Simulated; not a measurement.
# Ag2Se4Al2, a composed functional: a self-consistent calculation at fixed positions

Program: an electronic-structure code (development build), plane waves with its own PAW datasets. The cell is a known structure type with other elements put in, at an estimated volume, with no exact symmetry. It was generated, and needn't be a real material.

## Input

Lengths are in Å, energies in eV and positions fractional. Keys for the starting density, mixing and convergence are left out.

```yaml
crystal:
  lattice:
    - [0.03130777, 5.93745235, 0.00484195]
    - [5.93302566, 0.03130777, 0.01763725]
    - [2.96625056, 2.98001048, -5.33346035]
  atoms:
    - { symbol: Ag, position: [0.040561, 0.997161, 0.967437] }
    - { symbol: Ag, position: [0.7613, 0.236603, 0.499823] }
    - { symbol: Se, position: [0.398121, 0.396241, 0.7168] }
    - { symbol: Se, position: [0.609113, 0.12632, 0.246087] }
    - { symbol: Se, position: [0.862937, 0.828054, 0.749585] }
    - { symbol: Se, position: [0.129442, 0.637315, 0.246775] }
    - { symbol: Al, position: [0.527086, 0.506038, 0.012952] }
    - { symbol: Al, position: [0.232131, 0.700856, 0.519877] }
kpoints:
  mp_grid: { grid: [4, 4, 4], shift: [0.5, 0.5, 0.5] }
magnetization:
  spin_polarized: false
scf:
  occupations: { method: cold, width: 0.0156 }
  lower_state_search: "off"
hamiltonian:
  pseudopotentials: { kind: paw }
  xc:
    exchange: { pbe: { weight: 1.0, kappa: 0.725, mu: 0.1135 } }
    correlation: lyp
basis:
  ecutwfc: 420
```

## Result

- Free energy: -37696.0386 eV per cell, -4712.0048 eV per atom (its zero depends on the PAW datasets)
- Energy extrapolated to zero smearing: -37696.0386 eV per cell
- Valence electrons: 108
- k-points at the start of the run: 32
- Spin: not polarised

Electrons near each atom are the smooth valence density's integral over a sphere (radii in Å: Ag 1.40, Se 1.40, Al 1.40). The spheres may overlap, only waves up to 11 Å⁻¹ are summed, and the values aren't ionic charges.

| Atom | Electrons |
|---|---|
| Ag 1 | 18.17 |
| Ag 2 | 18.22 |
| Se 3 | 15.24 |
| Se 4 | 15.13 |
| Se 5 | 15.30 |
| Se 6 | 15.25 |
| Al 7 | 2.32 |
| Al 8 | 2.29 |

Long-wave Fourier components of the smooth valence density, as the integral over the cell of the density times exp(-iG·r), in electrons:

| h k l | d, Å | Re | Im |
|---|---|---|---|
| 0 0 1 | 5.345 | -2.63 | 3.08 |
| 0 1 0 | 5.200 | 11.8 | -9.98 |
| 1 0 0 | 5.194 | 12.2 | 11.8 |
| 1 0 1 | 5.187 | 12.2 | -14.0 |
| 0 1 1 | 5.174 | 12.2 | 15.2 |
| 1 1 1 | 4.219 | 0.80 | -4.85 |
| 1 -1 0 | 4.175 | -0.59 | -6.66 |
| 1 1 0 | 3.320 | 27.0 | 42.2 |
| 1 1 2 | 3.303 | 34.7 | -42.8 |
| 1 -1 1 | 3.295 | 25.8 | 42.3 |
| 1 -1 -1 | 3.285 | 22.7 | -53.9 |
| 0 1 -1 | 3.063 | 15.9 | 15.3 |
| 1 0 -1 | 3.057 | 14.7 | -16.1 |
| 1 0 2 | 3.053 | 12.3 | 16.9 |

This state isn't known to be the ground state.
